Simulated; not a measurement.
# Rb3F6Zn, revPBE: a self-consistent calculation at fixed positions

Program: an electronic-structure code (development build), plane waves with its own PAW datasets. The cell is a known structure type with other elements put in, then strained and with its atoms displaced. It was generated, and needn't be a real material.

## Input

Lengths are in Å, energies in eV and positions fractional. Keys for the starting density, mixing and convergence are left out.

```yaml
crystal:
  lattice:
    - [0.086259, 6.531027, -0.060163]
    - [6.562229, 0.086259, -0.04972]
    - [3.360144, 3.352084, -4.685714]
  atoms:
    - { symbol: Rb, position: [0.499665, 0.493202, 0.982252] }
    - { symbol: F, position: [0.226566, 0.197672, 0.594117] }
    - { symbol: F, position: [0.789894, 0.802799, 0.448615] }
    - { symbol: Rb, position: [0.76027, 0.287905, 0.476321] }
    - { symbol: Rb, position: [0.272213, 0.746564, 0.48614] }
    - { symbol: F, position: [0.952464, 0.262189, 0.044787] }
    - { symbol: F, position: [0.316557, 0.008961, 0.994851] }
    - { symbol: F, position: [0.988838, 0.675781, 0.008005] }
    - { symbol: F, position: [0.696414, 0.984276, 0.035605] }
    - { symbol: Zn, position: [0.977954, 0.031518, 0.958978] }
kpoints:
  mp_grid: { grid: [4, 4, 4], shift: [0.5, 0.5, 0.5] }
magnetization:
  spin_polarized: false
scf:
  occupations: { method: fermi_dirac }
  lower_state_search: "off"
hamiltonian:
  pseudopotentials: { kind: paw }
  xc: revpbe
basis:
  ecutwfc: 420
```

## Result

- Free energy: -18002.8390 eV per cell, -1800.2839 eV per atom (its zero depends on the PAW datasets)
- Energy extrapolated to zero smearing: -18002.7428 eV per cell
- Valence electrons: 81
- k-points at the start of the run: 32
- Spin: not polarised

Electrons near each atom are the smooth valence density's integral over a sphere (radii in Å: Rb 1.40, F 0.96, Zn 1.40). The spheres may overlap, only waves up to 11 Å⁻¹ are summed, and the values aren't ionic charges.

| Atom | Electrons |
|---|---|
| Rb 1 | 7.47 |
| F 2 | 6.77 |
| F 3 | 6.65 |
| Rb 4 | 7.53 |
| Rb 5 | 7.51 |
| F 6 | 6.70 |
| F 7 | 6.62 |
| F 8 | 6.66 |
| F 9 | 6.84 |
| Zn 10 | 13.10 |

Long-wave Fourier components of the smooth valence density, as its integral over the cell times exp(-iG·r), in electrons:

| h k l | d, Å | Re | Im |
|---|---|---|---|
| 0 1 1 | 5.391 | 14.8 | -1.78 |
| 1 0 1 | 5.382 | 17.1 | 3.15 |
| 0 1 0 | 5.315 | 15.7 | -2.45 |
| 1 0 0 | 5.290 | 13.7 | 3.91 |
| 1 1 1 | 4.689 | 8.53 | 1.35 |
| 0 0 1 | 4.630 | 17.2 | -0.04 |
| 1 -1 0 | 4.568 | 7.30 | 2.46 |
| 1 1 2 | 3.334 | 4.92 | 8.99 |
| 0 2 1 | 3.280 | 36.1 | -5.39 |
| 2 0 1 | 3.264 | 34.6 | 5.41 |
| 1 1 0 | 3.256 | 5.47 | -2.21 |
| 1 -1 1 | 3.256 | 6.27 | 8.81 |
| 1 -1 -1 | 3.248 | 1.07 | -2.97 |
| 1 2 2 | 2.839 | -7.80 | -0.65 |

This state isn't known to be the ground state.
